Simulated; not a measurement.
# Au2K4F8, r2SCAN: a self-consistent calculation at fixed positions

Program: an electronic-structure code (development build), plane waves with its own PAW datasets. The cell is a known structure type with other elements put in, at an estimated volume. It was generated, and needn't be a real material.

## Input

Lengths are in Å, energies in eV and positions fractional. Keys for the starting density, mixing and convergence are left out.

```yaml
crystal:
  lattice:
    - [6.180077, 0.0, 0.0]
    - [3.090039, -6.314035, 0.0]
    - [0.0, 0.0, -6.433998]
  atoms:
    - { symbol: Au, position: [0.5, 0.0, 0.5] }
    - { symbol: Au, position: [0.0, 0.0, 0.0] }
    - { symbol: K, position: [0.14307, 0.71386, 0.481] }
    - { symbol: K, position: [0.35693, 0.28614, 0.981] }
    - { symbol: K, position: [0.85693, 0.28614, 0.519] }
    - { symbol: K, position: [0.64307, 0.71386, 0.019] }
    - { symbol: F, position: [0.6611, 0.6778, 0.4301] }
    - { symbol: F, position: [0.8389, 0.3222, 0.9301] }
    - { symbol: F, position: [0.3389, 0.3222, 0.5699] }
    - { symbol: F, position: [0.1611, 0.6778, 0.0699] }
    - { symbol: F, position: [0.2782, 0.9436, 0.75] }
    - { symbol: F, position: [0.2218, 0.0564, 0.25] }
    - { symbol: F, position: [0.7218, 0.0564, 0.25] }
    - { symbol: F, position: [0.7782, 0.9436, 0.75] }
kpoints:
  mp_grid: { grid: [3, 3, 3], shift: [0.0, 0.5, 0.0] }
magnetization:
  spin_polarized: false
scf:
  occupations: { method: fermi_dirac }
  lower_state_search: "off"
hamiltonian:
  pseudopotentials: { kind: paw }
  xc: r2scan
basis:
  ecutwfc: 500
```

## Result

- Free energy: -38980.8907 eV per cell, -2784.3493 eV per atom (its zero depends on the PAW datasets)
- Energy extrapolated to zero smearing: -38980.8063 eV per cell
- Valence electrons: 130
- k-points at the start of the run: 8
- Spin: not polarised

Electrons near each atom are the smooth valence density's integral over a sphere (radii in Å: Au 1.40, K 1.40, F 0.96). The spheres may overlap, only waves up to 11 Å⁻¹ are summed, and the values aren't ionic charges.

| Atom | Electrons |
|---|---|
| Au 1 | 17.76 |
| Au 2 | 17.76 |
| K 3 | 7.84 |
| K 4 | 7.84 |
| K 5 | 7.84 |
| K 6 | 7.84 |
| F 7 | 6.71 |
| F 8 | 6.71 |
| F 9 | 6.71 |
| F 10 | 6.71 |
| F 11 | 6.70 |
| F 12 | 6.70 |
| F 13 | 6.70 |
| F 14 | 6.70 |

Long-wave Fourier components of the smooth valence density, as its integral over the cell times exp(-iG·r), in electrons:

| h k l | d, Å | Re | Im |
|---|---|---|---|
| 0 1 0 | 6.314 | 40.2 | 0.00 |
| 0 1 1 | 4.506 | 4.00 | 0.00 |
| 0 1 -1 | 4.506 | -4.00 | 0.00 |
| 1 0 1 | 4.203 | 25.2 | 0.00 |
| 1 0 -1 | 4.203 | 25.2 | 0.00 |
| 1 1 1 | 4.203 | 25.2 | 0.00 |
| 1 1 -1 | 4.203 | 25.2 | 0.00 |
| 0 0 2 | 3.217 | 37.3 | 0.00 |
| 0 2 0 | 3.157 | 8.60 | 0.00 |
| 2 1 0 | 3.090 | 44.7 | 0.00 |
| 1 2 1 | 3.060 | 22.1 | 0.00 |
| 1 2 -1 | 3.060 | 22.1 | 0.00 |
| 1 -1 1 | 3.060 | 22.1 | 0.00 |
| 1 -1 -1 | 3.060 | 22.1 | 0.00 |

This state isn't known to be the ground state.
